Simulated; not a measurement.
# Cl10In2Br, PBE: a self-consistent calculation at fixed positions

Program: an electronic-structure code (development build), plane waves with its own PAW datasets. The cell is a crystal's, with a point defect. It was generated, and needn't be a real material.

## Input

Lengths are in Å, energies in eV and positions fractional. Keys for the starting density, mixing and convergence are left out.

```yaml
crystal:
  lattice:
    - [3.836397, 6.797014, -0.029688]
    - [-3.617651, 6.670721, 0.018739]
    - [-0.051789, -0.00676, 8.095289]
  atoms:
    - { symbol: Cl, position: [0.342731, 0.326431, 0.558615] }
    - { symbol: Cl, position: [0.670044, 0.672459, 0.040339] }
    - { symbol: Cl, position: [0.330817, 0.339775, 0.951511] }
    - { symbol: Cl, position: [0.676423, 0.660177, 0.46147] }
    - { symbol: In, position: [0.339814, 0.341052, 0.241028] }
    - { symbol: In, position: [0.671347, 0.660688, 0.741359] }
    - { symbol: Cl, position: [0.166384, 0.151036, 0.251628] }
    - { symbol: Cl, position: [0.831118, 0.309965, 0.748931] }
    - { symbol: Cl, position: [0.686462, 0.168565, 0.246567] }
    - { symbol: Cl, position: [0.857259, 0.845403, 0.74751] }
    - { symbol: Cl, position: [0.160348, 0.682828, 0.238667] }
    - { symbol: Cl, position: [0.324923, 0.839701, 0.747378] }
    - { symbol: Br, position: [0.065593, 0.06609, 0.955534] }
kpoints:
  mp_grid: { grid: [3, 3, 3], shift: [0.5, 0.5, 0.5] }
magnetization:
  spin_polarized: false
scf:
  occupations: { method: fermi_dirac }
  lower_state_search: "off"
hamiltonian:
  pseudopotentials: { kind: paw }
  xc: pbe
basis:
  ecutwfc: 420
```

## Result

- Free energy: -24777.1259 eV per cell, -1905.9328 eV per atom (its zero depends on the PAW datasets)
- Energy extrapolated to zero smearing: -24776.8985 eV per cell
- Valence electrons: 103
- k-points at the start of the run: 14
- Spin: not polarised

Electrons near each atom are the smooth valence density's integral over a sphere (radii in Å: Cl 1.28, In 1.40, Br 1.40). The spheres may overlap, only waves up to 11 Å⁻¹ are summed, and the values aren't ionic charges.

| Atom | Electrons |
|---|---|
| Cl 1 | 6.05 |
| Cl 2 | 6.14 |
| Cl 3 | 6.16 |
| Cl 4 | 6.17 |
| In 5 | 11.78 |
| In 6 | 11.80 |
| Cl 7 | 6.09 |
| Cl 8 | 6.21 |
| Cl 9 | 6.18 |
| Cl 10 | 6.10 |
| Cl 11 | 6.25 |
| Cl 12 | 6.19 |
| Br 13 | 5.74 |

Long-wave Fourier components of the smooth valence density, as its integral over the cell times exp(-iG·r), in electrons:

| h k l | d, Å | Re | Im |
|---|---|---|---|
| 0 0 1 | 8.095 | 6.22 | 2.63 |
| 1 1 0 | 6.731 | -9.17 | -2.83 |
| 1 0 0 | 6.612 | -10.2 | -1.57 |
| 0 1 0 | 6.429 | -10.6 | -2.27 |
| 1 1 -1 | 5.179 | -18.1 | -1.94 |
| 1 1 1 | 5.172 | 24.6 | -1.52 |
| 1 0 -1 | 5.152 | 24.6 | -4.76 |
| 1 0 1 | 5.091 | -15.7 | -2.10 |
| 0 1 1 | 5.060 | -15.6 | -1.02 |
| 0 1 -1 | 5.009 | 23.3 | -3.60 |
| 0 0 2 | 4.047 | -27.1 | -1.62 |
| 2 1 0 | 3.902 | 28.7 | -3.27 |
| 1 2 0 | 3.789 | 28.1 | -5.74 |
| 1 -1 0 | 3.725 | 30.0 | -1.78 |

This state isn't known to be the ground state.
